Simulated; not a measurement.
# WCo2S4, PBEsol: a self-consistent calculation at fixed positions

Program: an electronic-structure code (development build), plane waves with its own PAW datasets. The cell is a known structure type with other elements put in, at an estimated volume. It was generated, and needn't be a real material.

## Input

Lengths are in Å, energies in eV and positions fractional. Keys for the starting density, mixing and convergence are left out.

```yaml
crystal:
  lattice:
    - [0.0, 5.338259, 0.0]
    - [5.338259, 0.0, 0.0]
    - [2.669129, 2.669129, -4.936312]
  atoms:
    - { symbol: W, position: [0.0, 0.0, 0.0], spin: 1, spin_axis: [-0.13555, -0.9825, 0.12773] }
    - { symbol: Co, position: [0.0, 0.5, 0.0], spin: 3, spin_axis: [-0.54169, 0.79759, 0.26536] }
    - { symbol: Co, position: [0.5, 0.0, 0.0], spin: 3, spin_axis: [-0.36286, -0.44214, 0.82028] }
    - { symbol: S, position: [0.357, 0.357, 0.7622] }
    - { symbol: S, position: [0.643, 0.1192, 0.2378] }
    - { symbol: S, position: [0.8808, 0.8808, 0.7622] }
    - { symbol: S, position: [0.1192, 0.643, 0.2378] }
kpoints:
  mp_grid: { grid: [4, 4, 4], shift: [0.0, 0.0, 0.5] }
magnetization:
  noncollinear: true
  spin_orbit: false
scf:
  occupations: { method: fermi_dirac, width: 0.0831 }
hamiltonian:
  pseudopotentials: { kind: paw }
  xc: pbesol
basis:
  ecutwfc: 420
```

## Result

- Free energy: -23984.5463 eV per cell, -3426.3638 eV per atom (its zero depends on the PAW datasets)
- Energy extrapolated to zero smearing: -23984.4907 eV per cell
- Valence electrons: 72
- k-points at the start of the run: 22
- Spin: spinor wavefunctions
- Total spin moment of the cell: about (-1.2, 0.5, 1.4) μB

Electrons near each atom are the smooth valence density's integral over a sphere (radii in Å: W 1.40, Co 1.39, S 1.32). The spheres may overlap, only waves up to 11 Å⁻¹ are summed, and the values aren't ionic charges. The spin moments are the program's own, under a smooth weight round each atom that overlaps its neighbours', so an atom can show some of a neighbour's spin and they needn't add up to the total.

| Atom | Electrons | Spin moment (x, y, z), μB |
|---|---|---|
| W 1 | 13.48 | 0.01, 0.00, -0.01 |
| Co 2 | 17.15 | -0.56, 0.71, 0.35 |
| Co 3 | 17.15 | -0.41, -0.33, 0.81 |
| S 4 | 5.64 | -0.04, 0.01, 0.05 |
| S 5 | 5.64 | -0.04, 0.01, 0.05 |
| S 6 | 5.64 | -0.04, 0.01, 0.05 |
| S 7 | 5.64 | -0.04, 0.01, 0.05 |

Long-wave Fourier components of the smooth valence density, as its integral over the cell times exp(-iG·r), in electrons:

| h k l | d, Å | Re | Im |
|---|---|---|---|
| 0 0 1 | 4.936 | 42.1 | 0.00 |
| 0 1 0 | 4.696 | 11.4 | 0.00 |
| 1 0 0 | 4.696 | 11.4 | 0.00 |
| 0 1 1 | 4.696 | 11.4 | 0.00 |
| 1 0 1 | 4.696 | 11.4 | 0.00 |
| 1 1 1 | 3.775 | -18.5 | 0.00 |
| 1 -1 0 | 3.775 | -18.5 | 0.00 |
| 1 1 0 | 2.998 | -17.8 | 10.2 |
| 1 1 2 | 2.998 | -17.8 | -10.2 |
| 1 -1 1 | 2.998 | -17.8 | 10.2 |
| 1 -1 -1 | 2.998 | -17.8 | -10.2 |
| 0 1 2 | 2.801 | 6.35 | 0.00 |
| 1 0 2 | 2.801 | 6.35 | 0.00 |
| 0 1 -1 | 2.801 | 6.35 | 0.00 |

This state isn't known to be the ground state.
